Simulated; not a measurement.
# Co2C2N6, r2SCAN: a self-consistent calculation at fixed positions

Program: an electronic-structure code (development build), plane waves with its own PAW datasets. The cell is a known structure type with other elements put in, at an estimated volume. It was generated, and needn't be a real material.

## Input

Lengths are in Å, energies in eV and positions fractional. Keys for the starting density, mixing and convergence are left out.

```yaml
crystal:
  lattice:
    - [4.800203, 0.0, 0.0]
    - [-2.400102, 4.157101, 0.0]
    - [0.0, -2.771397, 5.135748]
  atoms:
    - { symbol: Co, position: [0.0, 0.0, 0.0] }
    - { symbol: Co, position: [0.5, 0.0, 0.5] }
    - { symbol: C, position: [0.25, 0.5, 0.75] }
    - { symbol: C, position: [0.75, 0.5, 0.25] }
    - { symbol: "N", position: [0.5266, 0.5, 0.75] }
    - { symbol: "N", position: [0.25, 0.7766, 0.75] }
    - { symbol: "N", position: [0.9734, 0.2234, 0.75] }
    - { symbol: "N", position: [0.4734, 0.5, 0.25] }
    - { symbol: "N", position: [0.75, 0.2234, 0.25] }
    - { symbol: "N", position: [0.0266, 0.7766, 0.25] }
kpoints:
  mp_grid: { grid: [5, 5, 4], shift: [0.0, 0.5, 0.5] }
magnetization:
  spin_polarized: false
scf:
  occupations: { method: fermi_dirac, width: 0.0267 }
  lower_state_search: "off"
hamiltonian:
  pseudopotentials: { kind: paw }
  xc: r2scan
basis:
  ecutwfc: 500
```

## Result

- Free energy: -13065.9106 eV per cell, -1306.5911 eV per atom (its zero depends on the PAW datasets)
- Energy extrapolated to zero smearing: -13065.9026 eV per cell
- Valence electrons: 72
- k-points at the start of the run: 30
- Spin: not polarised

Electrons near each atom are the smooth valence density's integral over a sphere (radii in Å: Co 1.39, C 1.06, N 1.02). The spheres may overlap, only waves up to 11 Å⁻¹ are summed, and the values aren't ionic charges.

| Atom | Electrons |
|---|---|
| Co 1 | 16.38 |
| Co 2 | 16.38 |
| C 3 | 5.43 |
| C 4 | 5.43 |
| N 5 | 5.01 |
| N 6 | 5.01 |
| N 7 | 5.01 |
| N 8 | 5.01 |
| N 9 | 5.01 |
| N 10 | 5.01 |

Long-wave Fourier components of the smooth valence density, as its integral over the cell times exp(-iG·r), in electrons:

| h k l | d, Å | Re | Im |
|---|---|---|---|
| 1 0 -1 | 3.658 | 17.0 | 0.00 |
| 1 -1 1 | 3.658 | 17.0 | 0.00 |
| 0 1 0 | 3.658 | 17.0 | 0.00 |
| 0 1 -2 | 2.825 | 32.2 | 0.00 |
| 1 -1 -1 | 2.825 | 32.2 | 0.00 |
| 1 0 1 | 2.825 | 32.2 | 0.00 |
| 0 0 2 | 2.568 | 2.00 | 0.00 |
| 1 -2 1 | 2.400 | 18.3 | 0.00 |
| 1 1 -1 | 2.400 | 18.3 | 0.00 |
| 2 -1 0 | 2.400 | 18.3 | 0.00 |
| 1 1 0 | 2.174 | 10.7 | 0.00 |
| 1 1 -2 | 2.174 | -10.7 | 0.00 |
| 1 -2 0 | 2.174 | -10.7 | 0.00 |
| 1 -2 2 | 2.174 | 10.7 | 0.00 |

This state isn't known to be the ground state.
